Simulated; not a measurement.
# B2S2Zr2, B3LYP: a self-consistent calculation at fixed positions

Program: an electronic-structure code (development build), plane waves with its own PAW datasets. The cell is a known structure type with other elements put in, at an estimated volume. It was generated, and needn't be a real material.

## Input

Lengths are in Å, energies in eV and positions fractional. Keys for the starting density, mixing and convergence are left out.

```yaml
crystal:
  lattice:
    - [3.381504, 0.0, 0.0]
    - [0.0, 3.381504, 0.0]
    - [0.0, 0.0, 7.686969]
  atoms:
    - { symbol: B, position: [0.0, 0.0, 0.0] }
    - { symbol: B, position: [0.5, 0.5, 0.0] }
    - { symbol: S, position: [0.0, 0.5, 0.622] }
    - { symbol: S, position: [0.5, 0.0, 0.378] }
    - { symbol: Zr, position: [0.0, 0.5, 0.271] }
    - { symbol: Zr, position: [0.5, 0.0, 0.729] }
kpoints:
  mp_grid: { grid: [3, 3, 1], shift: [0, 0, 0] }
magnetization:
  spin_polarized: false
scf:
  occupations: { method: fermi_dirac }
hamiltonian:
  pseudopotentials: { kind: paw }
  xc: b3lyp
basis:
  ecutwfc: 420
```

## Result

The hybrid ran on the mesh above. Its free energy and density were then corrected to a 5×5×3 mesh, by adding the change that a BLYP run showed between the two meshes.

- Free energy: -10520.7616 eV per cell, -1753.4603 eV per atom (its zero depends on the PAW datasets)
- Valence electrons: 42
- k-points at the start of the run: 3
- Spin: not polarised

Electrons near each atom are the smooth valence density's integral over a sphere (radii in Å: B 1.15, S 1.32, Zr 1.40). The spheres may overlap, only waves up to 11 Å⁻¹ are summed, and the values aren't ionic charges.

| Atom | Electrons |
|---|---|
| B 1 | 2.40 |
| B 2 | 2.40 |
| S 3 | 5.74 |
| S 4 | 5.74 |
| Zr 5 | 10.17 |
| Zr 6 | 10.17 |

Long-wave Fourier components of the smooth valence density, as its integral over the cell times exp(-iG·r), in electrons:

| h k l | d, Å | Re | Im |
|---|---|---|---|
| 0 0 1 | 7.687 | -5.01 | 0.00 |
| 0 0 2 | 3.844 | -10.7 | 0.00 |
| 0 1 1 | 3.095 | 0.00 | 8.18 |
| 0 1 -1 | 3.095 | 0.00 | -8.18 |
| 1 0 1 | 3.095 | 0.00 | -8.18 |
| 1 0 -1 | 3.095 | 0.00 | 8.18 |
| 0 0 3 | 2.562 | 7.98 | 0.00 |
| 0 1 2 | 2.539 | 0.00 | 1.34 |
| 0 1 -2 | 2.539 | 0.00 | -1.34 |
| 1 0 2 | 2.539 | 0.00 | -1.34 |
| 1 0 -2 | 2.539 | 0.00 | 1.34 |
| 1 1 0 | 2.391 | -10.2 | 0.00 |
| 1 -1 0 | 2.391 | -10.2 | 0.00 |
| 1 1 1 | 2.283 | 4.64 | 0.00 |

This state isn't known to be the ground state.
